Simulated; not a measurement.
# Rb2NaF6Mn, PBE +U: a self-consistent calculation at fixed positions

Program: an electronic-structure code (development build), plane waves with its own PAW datasets. The cell is a known structure type with other elements put in, at an estimated volume. It was generated, and needn't be a real material.

## Input

Lengths are in Å, energies in eV and positions fractional. Keys for the starting density, mixing and convergence are left out.

```yaml
crystal:
  lattice:
    - [0.0, 4.29904, 4.29904]
    - [4.29904, 0.0, 4.29904]
    - [4.29904, 4.29904, 0.0]
  atoms:
    - { symbol: Rb, position: [0.25, 0.25, 0.25] }
    - { symbol: Rb, position: [0.75, 0.75, 0.75] }
    - { symbol: Na, position: [0.5, 0.5, 0.5] }
    - { symbol: F, position: [0.78, 0.22, 0.22] }
    - { symbol: F, position: [0.22, 0.78, 0.22] }
    - { symbol: F, position: [0.22, 0.78, 0.78] }
    - { symbol: F, position: [0.78, 0.22, 0.78] }
    - { symbol: F, position: [0.22, 0.22, 0.78] }
    - { symbol: F, position: [0.78, 0.78, 0.22] }
    - { symbol: Mn, position: [0.0, 0.0, 0.0] }
kpoints:
  mp_grid: { grid: [4, 4, 4], shift: [0.0, 0.0, 0.0] }
magnetization:
  spin_polarized: true
scf:
  occupations: { method: fermi_dirac }
hamiltonian:
  pseudopotentials: { kind: paw }
  xc: pbe
  hubbard:
    projectors: all-electron-ortho-atomic
    sites: [{ species: Mn, l: d, u_eff: 2.39 }]
    double_counting: amf
basis:
  ecutwfc: 420
```

## Result

- Free energy: -16781.3679 eV per cell, -1678.1368 eV per atom (its zero depends on the PAW datasets)
- Energy extrapolated to zero smearing: -16781.3679 eV per cell
- Valence electrons: 84
- k-points at the start of the run: 36 (the crystal's symmetry wasn't imposed)
- Spin: collinear
- Total spin moment of the cell: about 2.0 μB

Electrons near each atom are the smooth valence density's integral over a sphere (radii in Å: Rb 1.40, Na 1.40, F 0.96, Mn 1.40). The spheres may overlap, only waves up to 11 Å⁻¹ are summed, and the values aren't ionic charges. The spin moments are the program's own, from other spheres that don't overlap.

| Atom | Electrons | Spin moment, μB |
|---|---|---|
| Rb 1 | 7.46 | 0.00 |
| Rb 2 | 7.46 | 0.00 |
| Na 3 | 8.26 | 0.00 |
| F 4 | 6.72 | 0.03 |
| F 5 | 6.73 | 0.02 |
| F 6 | 6.72 | 0.03 |
| F 7 | 6.73 | 0.02 |
| F 8 | 6.72 | 0.03 |
| F 9 | 6.72 | 0.03 |
| Mn 10 | 15.62 | 1.57 |

Eigenvalues of the Hubbard occupation matrices (spin up; spin down):

- Mn 10 3d: 0.23 0.23 1.00 1.00 1.00; 0.10 0.10 0.23 0.23 1.00

Long-wave Fourier components of the smooth valence density, as the integral over the cell of the density times exp(-iG·r), in electrons:

| h k l | d, Å | Re | Im |
|---|---|---|---|
| 0 0 1 | 4.964 | 12.2 | 0.00 |
| 0 1 0 | 4.964 | 12.2 | 0.00 |
| 1 0 0 | 4.964 | 12.2 | 0.00 |
| 1 1 1 | 4.964 | 12.2 | 0.00 |
| 0 1 1 | 4.299 | 21.2 | 0.00 |
| 1 0 1 | 4.299 | 21.1 | 0.00 |
| 1 1 0 | 4.299 | 21.2 | 0.00 |
| 0 1 -1 | 3.040 | 15.9 | 0.00 |
| 1 0 -1 | 3.040 | 15.8 | 0.00 |
| 1 1 2 | 3.040 | 15.9 | 0.00 |
| 1 2 1 | 3.040 | 15.9 | 0.00 |
| 1 -1 0 | 3.040 | 15.9 | 0.00 |
| 2 1 1 | 3.040 | 15.9 | 0.00 |
| 0 1 2 | 2.592 | 1.39 | 0.00 |

This state isn't known to be the ground state.
